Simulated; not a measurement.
# B2Ir3Er, a composed functional: a self-consistent calculation at fixed positions

Program: an electronic-structure code (development build), plane waves with its own PAW datasets. The cell matches entry 1510668 of the Crystallography Open Database, at 1.039 times its volume per atom.

## Input

Lengths are in Å, energies in eV and positions fractional. Keys for the starting density, mixing and convergence are left out.

```yaml
crystal:
  lattice:
    - [5.479049, 0.0, 0.0]
    - [2.739525, -4.750231, 0.0]
    - [0.065781, 0.0, -3.140471]
  atoms:
    - { symbol: B, position: [0.333, 0.334, 0.0] }
    - { symbol: B, position: [0.667, 0.666, 0.0] }
    - { symbol: Ir, position: [0.5, 0.5, 0.5] }
    - { symbol: Ir, position: [0.0, 0.5, 0.5] }
    - { symbol: Ir, position: [0.5, 0.0, 0.5] }
    - { symbol: Er, position: [0.0, 0.0, 0.0] }
kpoints:
  mp_grid: { grid: [4, 4, 6], shift: [0.0, 0.5, 0.0] }
magnetization:
  spin_polarized: false
scf:
  occupations: { method: fermi_dirac }
  lower_state_search: standard
hamiltonian:
  pseudopotentials: { kind: paw }
  xc: { exchange: r2scan, correlation: pbesol }
basis:
  ecutwfc: 500
```

## Result

- Free energy: -48311.9310 eV per cell, -8051.9885 eV per atom (its zero depends on the PAW datasets)
- Energy extrapolated to zero smearing: -48311.7222 eV per cell
- Valence electrons: 79
- k-points at the start of the run: 32
- Spin: not polarised

Electrons near each atom are the smooth valence density's integral over a sphere (radii in Å: B 1.15, Ir 1.40, Er 1.40). The spheres may overlap, only waves up to 11 Å⁻¹ are summed, and the values aren't ionic charges.

| Atom | Electrons |
|---|---|
| B 1 | 3.13 |
| B 2 | 3.13 |
| Ir 3 | 16.32 |
| Ir 4 | 16.32 |
| Ir 5 | 16.31 |
| Er 6 | 19.99 |

Long-wave Fourier components of the smooth valence density, as its integral over the cell times exp(-iG·r), in electrons:

| h k l | d, Å | Re | Im |
|---|---|---|---|
| 0 1 0 | 4.750 | 2.36 | 0.00 |
| 1 0 0 | 4.745 | 2.39 | 0.00 |
| 1 1 0 | 4.745 | 2.39 | 0.00 |
| 0 0 1 | 3.140 | -13.4 | 0.00 |
| 1 2 0 | 2.742 | 6.66 | 0.00 |
| 1 -1 0 | 2.742 | 6.66 | 0.00 |
| 2 1 0 | 2.739 | 6.65 | 0.00 |
| 1 0 1 | 2.641 | 20.8 | 0.00 |
| 1 1 1 | 2.641 | 20.8 | 0.00 |
| 0 1 1 | 2.620 | 20.7 | 0.00 |
| 0 1 -1 | 2.620 | 20.7 | 0.00 |
| 1 0 -1 | 2.597 | 20.5 | 0.00 |
| 1 1 -1 | 2.597 | 20.5 | 0.00 |
| 0 2 0 | 2.375 | 33.8 | 0.00 |

This state isn't known to be the ground state.
